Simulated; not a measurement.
# Dy2S4Rb2, PBE +U: a self-consistent calculation at fixed positions

Program: an electronic-structure code (development build), plane waves with its own PAW datasets. The cell is a known structure type with other elements put in, at an estimated volume. It was generated, and needn't be a real material.

## Input

Lengths are in Å, energies in eV and positions fractional. Keys for the starting density, mixing and convergence are left out.

```yaml
crystal:
  lattice:
    - [0.0, 7.08025371, 0.0]
    - [4.08778969, 0.0, 0.0]
    - [0.0, -2.36008457, 7.52503729]
  atoms:
    - { symbol: Dy, position: [0.0, 0.5, 0.5] }
    - { symbol: Dy, position: [0.5, 0.0, 0.5] }
    - { symbol: S, position: [0.2321, 0.0, 0.6963] }
    - { symbol: S, position: [0.7321, 0.5, 0.6963] }
    - { symbol: S, position: [0.2679, 0.5, 0.3037] }
    - { symbol: S, position: [0.7679, 0.0, 0.3037] }
    - { symbol: Rb, position: [0.0, 0.0, 0.0] }
    - { symbol: Rb, position: [0.5, 0.5, 0.0] }
kpoints:
  mp_grid: { grid: [3, 5, 3], shift: [0.0, 0.5, 0.5] }
magnetization:
  spin_polarized: true
scf:
  occupations: { method: fermi_dirac, width: 0.0761 }
hamiltonian:
  pseudopotentials: { kind: paw }
  xc: pbe
  hubbard:
    projectors: all-electron-ortho-atomic
    sites: [{ species: Dy, l: f, u_eff: 5.37 }]
basis:
  ecutwfc: 420
```

## Result

- Free energy: -31367.2434 eV per cell, -3920.9054 eV per atom (its zero depends on the PAW datasets)
- Energy extrapolated to zero smearing: -31367.2434 eV per cell
- Valence electrons: 82
- k-points at the start of the run: 23 (the crystal's symmetry wasn't imposed)
- Spin: collinear
- Total spin moment of the cell: about 0.0 μB

Electrons near each atom are the smooth valence density's integral over a sphere (radii in Å: Dy 1.40, S 1.32, Rb 1.40). The spheres may overlap, only waves up to 11 Å⁻¹ are summed, and the values aren't ionic charges. The spin moments are the program's own, from other spheres that don't overlap.

| Atom | Electrons | Spin moment, μB |
|---|---|---|
| Dy 1 | 17.64 | -4.98 |
| Dy 2 | 17.64 | 4.98 |
| S 3 | 5.38 | 0.01 |
| S 4 | 5.38 | -0.01 |
| S 5 | 5.38 | -0.01 |
| S 6 | 5.38 | 0.01 |
| Rb 7 | 7.49 | 0.00 |
| Rb 8 | 7.49 | 0.00 |

Long-wave Fourier components of the smooth valence density, as its integral over the cell times exp(-iG·r), in electrons:

| h k l | d, Å | Re | Im |
|---|---|---|---|
| 0 0 1 | 7.525 | -28.0 | 0.00 |
| 0 0 2 | 3.763 | 27.6 | 0.00 |
| 1 1 0 | 3.497 | -15.9 | 0.00 |
| 1 -1 0 | 3.497 | -15.9 | 0.00 |
| 2 0 -1 | 3.497 | -15.9 | 0.00 |
| 1 1 -1 | 3.378 | 23.9 | 0.00 |
| 1 -1 -1 | 3.378 | 23.9 | 0.00 |
| 2 0 0 | 3.378 | 23.9 | 0.00 |
| 1 1 1 | 2.999 | 43.0 | 0.00 |
| 1 -1 1 | 2.999 | 43.0 | 0.00 |
| 2 0 -2 | 2.999 | 43.0 | 0.00 |
| 1 1 -2 | 2.786 | -11.1 | 0.00 |
| 1 -1 -2 | 2.786 | -11.1 | 0.00 |
| 2 0 1 | 2.786 | -11.1 | 0.00 |

This state isn't known to be the ground state. An open f shell has many self-consistent states, and a run often ends in a higher one.
